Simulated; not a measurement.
# H4ClBi2Dy, a composed functional +U: a self-consistent calculation at fixed positions

Program: an electronic-structure code (development build), plane waves with its own PAW datasets. The cell is a known structure type with other elements put in, at an estimated volume. It was generated, and needn't be a real material.

## Input

Lengths are in Å, energies in eV and positions fractional. Keys for the starting density, mixing and convergence are left out.

```yaml
crystal:
  lattice:
    - [3.853967, 0.0, 0.0]
    - [0.0, 3.853967, 0.0]
    - [0.0, 0.0, 8.889695]
  atoms:
    - { symbol: H, position: [0.5, 0.0, 0.842] }
    - { symbol: H, position: [0.0, 0.5, 0.842] }
    - { symbol: H, position: [0.5, 0.0, 0.158] }
    - { symbol: H, position: [0.0, 0.5, 0.158] }
    - { symbol: Cl, position: [0.0, 0.0, 0.5] }
    - { symbol: Bi, position: [0.5, 0.5, 0.7187] }
    - { symbol: Bi, position: [0.5, 0.5, 0.2813] }
    - { symbol: Dy, position: [0.0, 0.0, 0.0] }
kpoints:
  mp_grid: { grid: [5, 5, 2], shift: [0.5, 0.5, 0.0] }
magnetization:
  spin_polarized: false
scf:
  occupations: { method: methfessel_paxton, width: 0.0801 }
hamiltonian:
  pseudopotentials: { kind: paw }
  xc: { exchange: r2scan, correlation: pbesol }
  hubbard:
    projectors: all-electron-ortho-atomic
    sites: [{ species: Dy, l: f, u_eff: 5.11 }]
basis:
  ecutwfc: 500
```

## Result

- Free energy: -36627.5387 eV per cell, -4578.4423 eV per atom (its zero depends on the PAW datasets)
- Energy extrapolated to zero smearing: -36627.5387 eV per cell
- Valence electrons: 61
- k-points at the start of the run: 26 (the crystal's symmetry wasn't imposed)
- Spin: not polarised

Electrons near each atom are the smooth valence density's integral over a sphere (radii in Å: H 0.66, Cl 1.28, Bi 1.40, Dy 1.40). The spheres may overlap, only waves up to 11 Å⁻¹ are summed, and the values aren't ionic charges.

| Atom | Electrons |
|---|---|
| H 1 | 0.65 |
| H 2 | 0.65 |
| H 3 | 0.65 |
| H 4 | 0.65 |
| Cl 5 | 6.20 |
| Bi 6 | 12.70 |
| Bi 7 | 12.70 |
| Dy 8 | 17.93 |

Eigenvalues of the Hubbard occupation matrices (for one spin):

- Dy 8 4f: 0.00 0.00 0.98 0.98 0.99 0.99 1.00

Long-wave Fourier components of the smooth valence density, as its integral over the cell times exp(-iG·r), in electrons:

| h k l | d, Å | Re | Im |
|---|---|---|---|
| 0 0 1 | 8.890 | 8.91 | 0.00 |
| 0 0 2 | 4.445 | -0.22 | 0.00 |
| 0 1 0 | 3.854 | -0.31 | 0.00 |
| 1 0 0 | 3.854 | -0.31 | 0.00 |
| 0 1 1 | 3.536 | 13.3 | 0.00 |
| 0 1 -1 | 3.536 | 13.3 | 0.00 |
| 1 0 1 | 3.536 | 13.3 | 0.00 |
| 1 0 -1 | 3.536 | 13.3 | 0.00 |
| 0 0 3 | 2.963 | 14.9 | 0.00 |
| 0 1 2 | 2.912 | 30.0 | 0.00 |
| 0 1 -2 | 2.912 | 30.0 | 0.00 |
| 1 0 2 | 2.912 | 30.0 | 0.00 |
| 1 0 -2 | 2.912 | 30.0 | 0.00 |
| 1 1 0 | 2.725 | 26.4 | 0.00 |

This state isn't known to be the ground state.
